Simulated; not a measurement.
# Li4Cl4O8, LDA: a self-consistent calculation at fixed positions

Program: an electronic-structure code (development build), plane waves with its own PAW datasets. The cell is disordered. It was generated, and needn't be a real material.

## Input

Lengths are in Å, energies in eV and positions fractional. Keys for the starting density, mixing and convergence are left out.

```yaml
crystal:
  lattice:
    - [6.309127, 0.558324, -0.057335]
    - [-0.679378, 5.753112, -0.590638]
    - [1.750413, -0.543647, 7.116391]
  atoms:
    - { symbol: Li, position: [0.577165, 0.121844, 0.139188] }
    - { symbol: Li, position: [0.663978, 0.38163, 0.57292] }
    - { symbol: Li, position: [0.179016, 0.279341, 0.452184] }
    - { symbol: Li, position: [0.520009, 0.652759, 0.304829] }
    - { symbol: Cl, position: [0.262659, 0.915279, 0.640238] }
    - { symbol: Cl, position: [0.21184, 0.129465, 0.989243] }
    - { symbol: Cl, position: [0.924344, 0.416557, 0.211798] }
    - { symbol: Cl, position: [0.922738, 0.827744, 0.119287] }
    - { symbol: O, position: [0.058932, 0.696011, 0.435437] }
    - { symbol: O, position: [0.672718, 0.625633, 0.94242] }
    - { symbol: O, position: [0.366626, 0.64546, 0.813983] }
    - { symbol: O, position: [0.798602, 0.270263, 0.848404] }
    - { symbol: O, position: [0.901787, 0.752814, 0.72842] }
    - { symbol: O, position: [0.293392, 0.795978, 0.105156] }
    - { symbol: O, position: [0.114236, 0.401693, 0.818166] }
    - { symbol: O, position: [0.62776, 0.968064, 0.748269] }
kpoints:
  mp_grid: { grid: [3, 3, 3], shift: [0.0, 0.0, 0.0] }
magnetization:
  spin_polarized: false
scf:
  occupations: { method: tetrahedron }
  lower_state_search: "off"
hamiltonian:
  pseudopotentials: { kind: paw }
  xc: lda
basis:
  ecutwfc: 420
```

## Result

- Free energy: -9393.1201 eV per cell, -587.0700 eV per atom (its zero depends on the PAW datasets)
- Valence electrons: 88
- k-points at the start of the run: 14
- Spin: not polarised

Electrons near each atom are the smooth valence density's integral over a sphere (radii in Å: Li 1.40, Cl 1.28, O 0.95). The spheres may overlap, only waves up to 11 Å⁻¹ are summed, and the values aren't ionic charges.

| Atom | Electrons |
|---|---|
| Li 1 | 2.33 |
| Li 2 | 2.23 |
| Li 3 | 2.25 |
| Li 4 | 2.31 |
| Cl 5 | 5.94 |
| Cl 6 | 5.93 |
| Cl 7 | 6.05 |
| Cl 8 | 5.97 |
| O 9 | 5.20 |
| O 10 | 5.12 |
| O 11 | 5.13 |
| O 12 | 5.15 |
| O 13 | 5.09 |
| O 14 | 5.20 |
| O 15 | 5.15 |
| O 16 | 5.13 |

Long-wave Fourier components of the smooth valence density, as its integral over the cell times exp(-iG·r), in electrons:

| h k l | d, Å | Re | Im |
|---|---|---|---|
| 0 0 1 | 7.024 | 16.1 | 13.8 |
| 1 0 0 | 6.175 | 10.8 | -2.42 |
| 0 1 0 | 5.706 | -2.39 | 14.2 |
| 1 0 1 | 5.248 | -3.25 | -2.22 |
| 0 1 -1 | 4.932 | 0.29 | -3.76 |
| 1 1 0 | 4.226 | -2.32 | -6.09 |
| 1 0 -1 | 4.200 | -0.19 | 7.50 |
| 1 -1 0 | 4.156 | -9.35 | -2.80 |
| 1 -1 1 | 4.149 | -3.02 | 5.22 |
| 0 1 1 | 4.053 | 0.64 | 0.28 |
| 1 1 1 | 3.628 | -0.70 | -9.92 |
| 1 1 -1 | 3.614 | 0.82 | -6.73 |
| 0 0 2 | 3.512 | -8.36 | 1.14 |
| 1 0 2 | 3.392 | -2.23 | -6.64 |

This state isn't known to be the ground state.
